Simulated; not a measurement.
# CuCd2P2O8, a composed functional +U: a self-consistent calculation at fixed positions

Program: an electronic-structure code (development build), plane waves with its own PAW datasets. The cell is a slab in vacuum. It was generated, and needn't be a real material.

## Input

Lengths are in Å, energies in eV and positions fractional. Keys for the starting density, mixing and convergence are left out.

```yaml
crystal:
  lattice:
    - [5.659709, 0.0, 0.0]
    - [1.664043, -4.555735, 0.0]
    - [0.0, 0.0, 23.10469948]
  atoms:
    - { symbol: Cu, position: [0.039971, 0.976023, 0.41418284] }
    - { symbol: Cd, position: [0.453324, 0.255233, 0.49881589] }
    - { symbol: Cd, position: [0.011928, 0.666457, 0.60734243] }
    - { symbol: P, position: [0.6336, 0.342861, 0.63210948] }
    - { symbol: P, position: [0.821, 0.625553, 0.47540557] }
    - { symbol: O, position: [0.566474, 0.80793, 0.50665375] }
    - { symbol: O, position: [0.88658, 0.151478, 0.60577115] }
    - { symbol: O, position: [0.812327, 0.314807, 0.45731001] }
    - { symbol: O, position: [0.288871, 0.737304, 0.36789052] }
    - { symbol: O, position: [0.319551, 0.209345, 0.41407314] }
    - { symbol: O, position: [0.829709, 0.779507, 0.41465794] }
    - { symbol: O, position: [0.424245, 0.33737, 0.5968734] }
    - { symbol: O, position: [0.049265, 0.608103, 0.50312966] }
kpoints:
  mp_grid: { grid: [4, 4, 1], shift: [0.0, 0.0, 0.0] }
magnetization:
  spin_polarized: true
scf:
  occupations: { method: fermi_dirac }
hamiltonian:
  pseudopotentials: { kind: paw }
  xc: { exchange: b88, correlation: vwn5 }
  hubbard:
    projectors: all-electron-ortho-atomic
    sites: [{ species: Cu, l: d, u_eff: 4.1 }]
efield:
  axis: 3
  dipole_correction: true
basis:
  ecutwfc: 420
```

## Result

- Free energy: -29474.9674 eV per cell, -2267.3052 eV per atom (its zero depends on the PAW datasets)
- Energy extrapolated to zero smearing: -29474.8885 eV per cell
- Valence electrons: 117
- k-points at the start of the run: 10
- Spin: collinear
- Total spin moment of the cell: about 1.8 μB

Electrons near each atom are the smooth valence density's integral over a sphere (radii in Å: Cu 1.40, Cd 1.40, P 1.39, O 0.95). The spheres may overlap, only waves up to 11 Å⁻¹ are summed, and the values aren't ionic charges. The spin moments are the program's own, from other spheres that don't overlap.

| Atom | Electrons | Spin moment, μB |
|---|---|---|
| Cu 1 | 19.20 | -0.19 |
| Cd 2 | 18.79 | 0.01 |
| Cd 3 | 18.56 | 0.00 |
| P 4 | 7.35 | 0.00 |
| P 5 | 9.76 | 0.00 |
| O 6 | 5.88 | 0.00 |
| O 7 | 5.84 | 0.00 |
| O 8 | 5.87 | -0.01 |
| O 9 | 5.26 | 0.92 |
| O 10 | 5.33 | 0.85 |
| O 11 | 5.86 | -0.01 |
| O 12 | 5.97 | 0.00 |
| O 13 | 6.05 | 0.00 |

Eigenvalues of the Hubbard occupation matrices (spin up; spin down):

- Cu 1 3d: 0.57 0.98 0.99 1.00 1.00; 0.81 0.98 0.98 0.99 0.99

Long-wave Fourier components of the smooth valence density, as the integral over the cell of the density times exp(-iG·r), in electrons:

| h k l | d, Å | Re | Im |
|---|---|---|---|
| 0 0 1 | 23.105 | -101 | 0.62 |
| 0 0 2 | 11.552 | 61.6 | 1.97 |
| 0 0 3 | 7.702 | -16.5 | -8.30 |
| 0 0 4 | 5.776 | -15.5 | 15.7 |
| 1 0 0 | 5.316 | 16.9 | -3.55 |
| 1 0 1 | 5.181 | -18.1 | 2.75 |
| 1 0 -1 | 5.181 | -5.52 | 1.95 |
| 1 0 2 | 4.829 | 6.40 | 1.58 |
| 1 0 -2 | 4.829 | -9.56 | -0.40 |
| 0 0 5 | 4.621 | 25.0 | -20.4 |
| 0 1 0 | 4.556 | 1.62 | -0.23 |
| 0 1 1 | 4.470 | 0.55 | -11.7 |
| 0 1 -1 | 4.470 | -3.58 | 17.0 |
| 1 0 3 | 4.375 | 14.6 | -8.42 |

This state isn't known to be the ground state.
